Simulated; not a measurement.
# I4C2H4, r2SCAN: a self-consistent calculation at fixed positions

Program: an electronic-structure code (development build), plane waves with its own PAW datasets. The cell is a slab in vacuum. It was generated, and needn't be a real material.

## Input

Lengths are in Å, energies in eV and positions fractional. Keys for the starting density, mixing and convergence are left out.

```yaml
crystal:
  lattice:
    - [7.041945, 0.0, 0.0]
    - [0.829327, -4.163632, 0.0]
    - [0.0, 0.0, 20.230146]
  atoms:
    - { symbol: I, position: [0.370912, 0.855355, 0.101146] }
    - { symbol: I, position: [0.515467, 0.364905, 0.280817] }
    - { symbol: I, position: [0.869738, 0.987557, 0.14499] }
    - { symbol: I, position: [0.024369, 0.495622, 0.331058] }
    - { symbol: C, position: [0.079848, 0.789955, 0.080392] }
    - { symbol: C, position: [0.235451, 0.304303, 0.258214] }
    - { symbol: H, position: [0.016027, 0.926888, 0.028858] }
    - { symbol: H, position: [0.189985, 0.409494, 0.219936] }
    - { symbol: H, position: [0.066517, 0.546044, 0.075026] }
    - { symbol: H, position: [0.232617, 0.099026, 0.261076] }
kpoints:
  mp_grid: { grid: [3, 4, 1], shift: [0.5, 0.5, 0.0] }
magnetization:
  spin_polarized: false
scf:
  occupations: { method: fermi_dirac }
  lower_state_search: "off"
hamiltonian:
  pseudopotentials: { kind: paw }
  xc: r2scan
basis:
  ecutwfc: 500
```

## Result

- Free energy: -30675.9213 eV per cell, -3067.5921 eV per atom (its zero depends on the PAW datasets)
- Energy extrapolated to zero smearing: -30675.9213 eV per cell
- Valence electrons: 80
- k-points at the start of the run: 6
- Spin: not polarised

Electrons near each atom are the smooth valence density's integral over a sphere (radii in Å: I 1.40, C 1.06, H 0.66). The spheres may overlap, only waves up to 11 Å⁻¹ are summed, and the values aren't ionic charges.

| Atom | Electrons |
|---|---|
| I 1 | 15.09 |
| I 2 | 15.15 |
| I 3 | 15.21 |
| I 4 | 15.13 |
| C 5 | 4.14 |
| C 6 | 4.63 |
| H 7 | 0.72 |
| H 8 | 1.13 |
| H 9 | 0.91 |
| H 10 | 1.21 |

Long-wave Fourier components of the smooth valence density, as its integral over the cell times exp(-iG·r), in electrons:

| h k l | d, Å | Re | Im |
|---|---|---|---|
| 0 0 1 | 20.230 | 17.5 | -62.7 |
| 0 0 2 | 10.115 | -24.8 | -15.3 |
| 1 0 0 | 6.906 | 5.29 | -8.26 |
| 0 0 3 | 6.743 | 5.90 | -6.73 |
| 1 0 1 | 6.536 | -6.71 | -5.98 |
| 1 0 -1 | 6.536 | 2.43 | 0.04 |
| 1 0 2 | 5.704 | 2.56 | 1.04 |
| 1 0 -2 | 5.704 | 2.38 | -5.27 |
| 0 0 4 | 5.058 | -16.3 | -27.8 |
| 1 0 3 | 4.825 | -2.39 | -16.5 |
| 1 0 -3 | 4.825 | 5.13 | 1.16 |
| 0 1 0 | 4.164 | -0.95 | 0.86 |
| 1 0 4 | 4.080 | -27.3 | 1.04 |
| 1 0 -4 | 4.080 | -2.88 | -5.50 |

This state isn't known to be the ground state.
